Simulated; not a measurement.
# Br3CsGe, PBE: a self-consistent calculation at fixed positions

Program: an electronic-structure code (development build), plane waves with its own PAW datasets. The cell is a known structure type with other elements put in, then strained and with its atoms displaced. It was generated, and needn't be a real material.

## Input

Lengths are in Å, energies in eV and positions fractional. Keys for the starting density, mixing and convergence are left out.

```yaml
crystal:
  lattice:
    - [3.960966, 2.26321, 3.3178]
    - [-3.952462, 2.188668, 3.358606]
    - [-0.060303, -4.60276, 3.441134]
  atoms:
    - { symbol: Br, position: [0.502804, 0.991894, 0.468738] }
    - { symbol: Br, position: [0.499916, 0.493612, 0.993089] }
    - { symbol: Br, position: [0.019166, 0.504962, 0.514046] }
    - { symbol: Cs, position: [0.014895, 0.022871, 0.008026] }
    - { symbol: Ge, position: [0.55654, 0.550063, 0.549208] }
kpoints:
  mp_grid: { grid: [3, 3, 3], shift: [0.5, 0.0, 0.5] }
magnetization:
  spin_polarized: false
scf:
  occupations: { method: gaussian, width: 0.0301 }
  lower_state_search: "off"
hamiltonian:
  pseudopotentials: { kind: paw }
  xc: pbe
basis:
  ecutwfc: 420
```

## Result

- Free energy: -18320.8508 eV per cell, -3664.1702 eV per atom (its zero depends on the PAW datasets)
- Energy extrapolated to zero smearing: -18320.8508 eV per cell
- Valence electrons: 44
- k-points at the start of the run: 14
- Spin: not polarised

Electrons near each atom are the smooth valence density's integral over a sphere (radii in Å: Br 1.40, Cs 1.40, Ge 1.40). The spheres may overlap, only waves up to 11 Å⁻¹ are summed, and the values aren't ionic charges.

| Atom | Electrons |
|---|---|
| Br 1 | 6.09 |
| Br 2 | 6.08 |
| Br 3 | 6.09 |
| Cs 4 | 6.67 |
| Ge 5 | 12.53 |

Long-wave Fourier components of the smooth valence density, as its integral over the cell times exp(-iG·r), in electrons:

| h k l | d, Å | Re | Im |
|---|---|---|---|
| 0 0 1 | 5.738 | -10.7 | 3.03 |
| 1 0 0 | 5.639 | -10.7 | 3.06 |
| 0 1 0 | 5.621 | -10.9 | 3.07 |
| 0 1 1 | 4.126 | 9.40 | -9.36 |
| 1 0 1 | 4.068 | 9.00 | -5.97 |
| 1 1 0 | 4.006 | 8.85 | -7.19 |
| 1 0 -1 | 3.977 | 11.1 | -1.29 |
| 1 -1 0 | 3.956 | 11.2 | 0.28 |
| 0 1 -1 | 3.913 | 11.1 | 0.40 |
| 1 1 1 | 3.371 | 8.06 | 7.62 |
| 1 -1 -1 | 3.290 | 3.79 | -3.45 |
| 1 -1 1 | 3.225 | 3.79 | 3.26 |
| 1 1 -1 | 3.205 | 3.67 | 2.13 |
| 0 0 2 | 2.869 | 18.0 | -4.85 |

This state isn't known to be the ground state.
